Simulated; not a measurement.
# K6B2P4, a composed functional: a self-consistent calculation at fixed positions

Program: an electronic-structure code (development build), plane waves with its own PAW datasets. The cell is disordered. It was generated, and needn't be a real material.

## Input

Lengths are in Å, energies in eV and positions fractional. Keys for the starting density, mixing and convergence are left out.

```yaml
crystal:
  lattice:
    - [6.953128, 0.594083, 6.149842]
    - [-1.398543, 6.513749, 1.912452]
    - [-2.278676, 0.892377, 7.365568]
  atoms:
    - { symbol: K, position: [0.444773, 0.086118, 0.675] }
    - { symbol: K, position: [0.428787, 0.05483, 0.18553] }
    - { symbol: K, position: [0.873319, 0.159926, 0.646071] }
    - { symbol: K, position: [0.685418, 0.590948, 0.864116] }
    - { symbol: K, position: [0.907549, 0.709812, 0.128346] }
    - { symbol: K, position: [0.130225, 0.577379, 0.631435] }
    - { symbol: B, position: [0.08838, 0.931513, 0.25538] }
    - { symbol: B, position: [0.244593, 0.720691, 0.096747] }
    - { symbol: P, position: [0.386451, 0.46562, 0.820296] }
    - { symbol: P, position: [0.590861, 0.753575, 0.479338] }
    - { symbol: P, position: [0.151591, 0.35955, 0.182435] }
    - { symbol: P, position: [0.483468, 0.560707, 0.322244] }
kpoints:
  mp_grid: { grid: [2, 3, 3], shift: [0.0, 0.5, 0.5] }
magnetization:
  spin_polarized: false
scf:
  occupations: { method: fermi_dirac }
  lower_state_search: "off"
hamiltonian:
  pseudopotentials: { kind: paw }
  xc: { exchange: r2scan, correlation: pbesol }
basis:
  ecutwfc: 500
```

## Result

- Free energy: -12628.6269 eV per cell, -1052.3856 eV per atom (its zero depends on the PAW datasets)
- Energy extrapolated to zero smearing: -12628.5315 eV per cell
- Valence electrons: 80
- k-points at the start of the run: 10
- Spin: not polarised

Electrons near each atom are the smooth valence density's integral over a sphere (radii in Å: K 1.40, B 1.15, P 1.39). The spheres may overlap, only waves up to 11 Å⁻¹ are summed, and the values aren't ionic charges.

| Atom | Electrons |
|---|---|
| K 1 | 7.86 |
| K 2 | 7.88 |
| K 3 | 7.81 |
| K 4 | 7.86 |
| K 5 | 7.86 |
| K 6 | 7.85 |
| B 7 | 2.04 |
| B 8 | 2.08 |
| P 9 | 4.19 |
| P 10 | 4.20 |
| P 11 | 4.17 |
| P 12 | 4.13 |

Long-wave Fourier components of the smooth valence density, as the integral over the cell of the density times exp(-iG·r), in electrons:

| h k l | d, Å | Re | Im |
|---|---|---|---|
| 1 0 0 | 8.414 | -6.98 | -3.56 |
| 1 0 1 | 6.569 | -5.44 | -1.02 |
| 0 0 1 | 6.369 | -0.50 | 2.80 |
| 0 1 0 | 6.226 | -5.78 | 7.32 |
| 0 1 1 | 5.905 | 2.82 | -0.28 |
| 1 1 1 | 5.659 | -6.32 | 5.50 |
| 1 -1 0 | 5.278 | -0.94 | -3.46 |
| 1 1 0 | 4.770 | -10.5 | 2.98 |
| 2 0 1 | 4.474 | -4.88 | -2.24 |
| 1 -1 -1 | 4.288 | 13.3 | -9.02 |
| 1 0 -1 | 4.288 | 5.50 | 3.16 |
| 2 0 0 | 4.207 | 9.34 | 6.30 |
| 2 1 1 | 4.016 | -9.73 | 12.1 |
| 1 -1 1 | 3.871 | 0.71 | -14.8 |

This state isn't known to be the ground state.
